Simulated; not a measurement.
# CH4, PBEsol: a self-consistent calculation at fixed positions

Program: an electronic-structure code (development build), plane waves with its own PAW datasets. The system is an isolated atom, molecule or cluster in a periodic box.

## Input

Lengths are in Å, energies in eV and positions fractional. Keys for the starting density, mixing and convergence are left out.

```yaml
crystal:
  lattice:
    - [9.023066, 0.0, 0.0]
    - [0.0, 8.471938, 0.0]
    - [0.0, 0.0, 8.96653]
  atoms:
    - { symbol: C, position: [0.516660726, 0.517301112, 0.500604673] }
    - { symbol: H, position: [0.52288131, 0.441399266, 0.597395947] }
    - { symbol: H, position: [0.400081456, 0.56859783, 0.510419594] }
    - { symbol: H, position: [0.599918544, 0.573891877, 0.491003374] }
    - { symbol: H, position: [0.508823502, 0.426108123, 0.402604053] }
kpoints:
  mp_grid: { grid: [1, 1, 1], shift: [0.0, 0.0, 0.0] }
magnetization:
  spin_polarized: false
scf:
  occupations: { method: fixed }
  lower_state_search: "off"
hamiltonian:
  pseudopotentials: { kind: paw }
  xc: pbesol
basis:
  ecutwfc: 420
```

## Result

- Free energy: -309.1814 eV per cell, -61.8363 eV per atom (its zero depends on the PAW datasets)
- Valence electrons: 8
- k-points at the start of the run: 1
- Spin: not polarised

Electrons near each atom are the smooth valence density's integral over a sphere (radii in Å: C 1.06, H 0.66). The spheres may overlap, only waves up to 11 Å⁻¹ are summed, and the values aren't ionic charges.

| Atom | Electrons |
|---|---|
| C 1 | 4.69 |
| H 2 | 0.88 |
| H 3 | 0.80 |
| H 4 | 1.15 |
| H 5 | 0.77 |

Long-wave Fourier components of the smooth valence density, as its integral over the cell times exp(-iG·r), in electrons:

| h k l | d, Å | Re | Im |
|---|---|---|---|
| 1 0 0 | 9.023 | -7.22 | 0.58 |
| 0 0 1 | 8.966 | -7.23 | 0.02 |
| 0 1 0 | 8.472 | -7.16 | 0.47 |
| 1 0 1 | 6.360 | 6.52 | -0.54 |
| 1 0 -1 | 6.360 | 6.50 | -0.52 |
| 1 1 0 | 6.176 | 6.49 | -0.86 |
| 1 -1 0 | 6.176 | 6.45 | -0.21 |
| 0 1 1 | 6.158 | 6.44 | -0.59 |
| 0 1 -1 | 6.158 | 6.53 | -0.52 |
| 1 1 1 | 5.086 | -5.82 | 0.95 |
| 1 1 -1 | 5.086 | -5.90 | 0.83 |
| 1 -1 1 | 5.086 | -5.90 | 0.07 |
| 1 -1 -1 | 5.086 | -5.80 | 0.08 |
| 2 0 0 | 4.511 | 5.30 | -0.99 |

This state isn't known to be the ground state.
